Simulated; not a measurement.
# K2H8Si2, PBE: a self-consistent calculation at fixed positions

Program: an electronic-structure code (development build), plane waves with its own PAW datasets. The cell is a known structure type with other elements put in, at an estimated volume. It was generated, and needn't be a real material.

## Input

Lengths are in Å, energies in eV and positions fractional. Keys for the starting density, mixing and convergence are left out.

```yaml
crystal:
  lattice:
    - [4.850149, 0.0, 0.0]
    - [0.0, 4.850149, 0.0]
    - [0.0, 0.0, 6.804354]
  atoms:
    - { symbol: K, position: [0.75, 0.25, 0.25] }
    - { symbol: K, position: [0.25, 0.75, 0.75] }
    - { symbol: H, position: [0.25, 0.54, 0.144] }
    - { symbol: H, position: [0.96, 0.25, 0.644] }
    - { symbol: H, position: [0.25, 0.96, 0.144] }
    - { symbol: H, position: [0.54, 0.25, 0.644] }
    - { symbol: H, position: [0.75, 0.46, 0.856] }
    - { symbol: H, position: [0.46, 0.75, 0.356] }
    - { symbol: H, position: [0.75, 0.04, 0.856] }
    - { symbol: H, position: [0.04, 0.75, 0.356] }
    - { symbol: Si, position: [0.75, 0.25, 0.75] }
    - { symbol: Si, position: [0.25, 0.75, 0.25] }
kpoints:
  mp_grid: { grid: [4, 4, 3], shift: [0.5, 0.5, 0.0] }
magnetization:
  spin_polarized: false
scf:
  occupations: { method: fermi_dirac, width: 0.0981 }
  lower_state_search: "off"
hamiltonian:
  pseudopotentials: { kind: paw }
  xc: pbe
basis:
  ecutwfc: 420
```

## Result

- Free energy: -4465.7969 eV per cell, -372.1497 eV per atom (its zero depends on the PAW datasets)
- Energy extrapolated to zero smearing: -4465.7221 eV per cell
- Valence electrons: 34
- k-points at the start of the run: 6
- Spin: not polarised

Electrons near each atom are the smooth valence density's integral over a sphere (radii in Å: K 1.40, H 0.66, Si 1.40). The spheres may overlap, only waves up to 11 Å⁻¹ are summed, and the values aren't ionic charges.

| Atom | Electrons |
|---|---|
| K 1 | 7.85 |
| K 2 | 7.85 |
| H 3 | 0.88 |
| H 4 | 0.88 |
| H 5 | 0.88 |
| H 6 | 0.88 |
| H 7 | 0.88 |
| H 8 | 0.88 |
| H 9 | 0.88 |
| H 10 | 0.88 |
| Si 11 | 5.17 |
| Si 12 | 5.17 |

Long-wave Fourier components of the smooth valence density, as its integral over the cell times exp(-iG·r), in electrons:

| h k l | d, Å | Re | Im |
|---|---|---|---|
| 0 1 1 | 3.950 | -5.18 | 0.00 |
| 0 1 -1 | 3.950 | 5.18 | 0.00 |
| 1 0 1 | 3.950 | 5.18 | 0.00 |
| 1 0 -1 | 3.950 | -5.18 | 0.00 |
| 1 1 0 | 3.430 | 15.7 | 0.00 |
| 1 -1 0 | 3.430 | -15.7 | 0.00 |
| 0 0 2 | 3.402 | -15.6 | 0.00 |
| 0 1 2 | 2.785 | -2.02 | 0.00 |
| 0 1 -2 | 2.785 | 2.02 | 0.00 |
| 1 0 2 | 2.785 | -2.02 | 0.00 |
| 1 0 -2 | 2.785 | 2.02 | 0.00 |
| 0 2 0 | 2.425 | -9.43 | 0.00 |
| 2 0 0 | 2.425 | -9.43 | 0.00 |
| 1 1 2 | 2.415 | -9.34 | 0.00 |

This state isn't known to be the ground state.
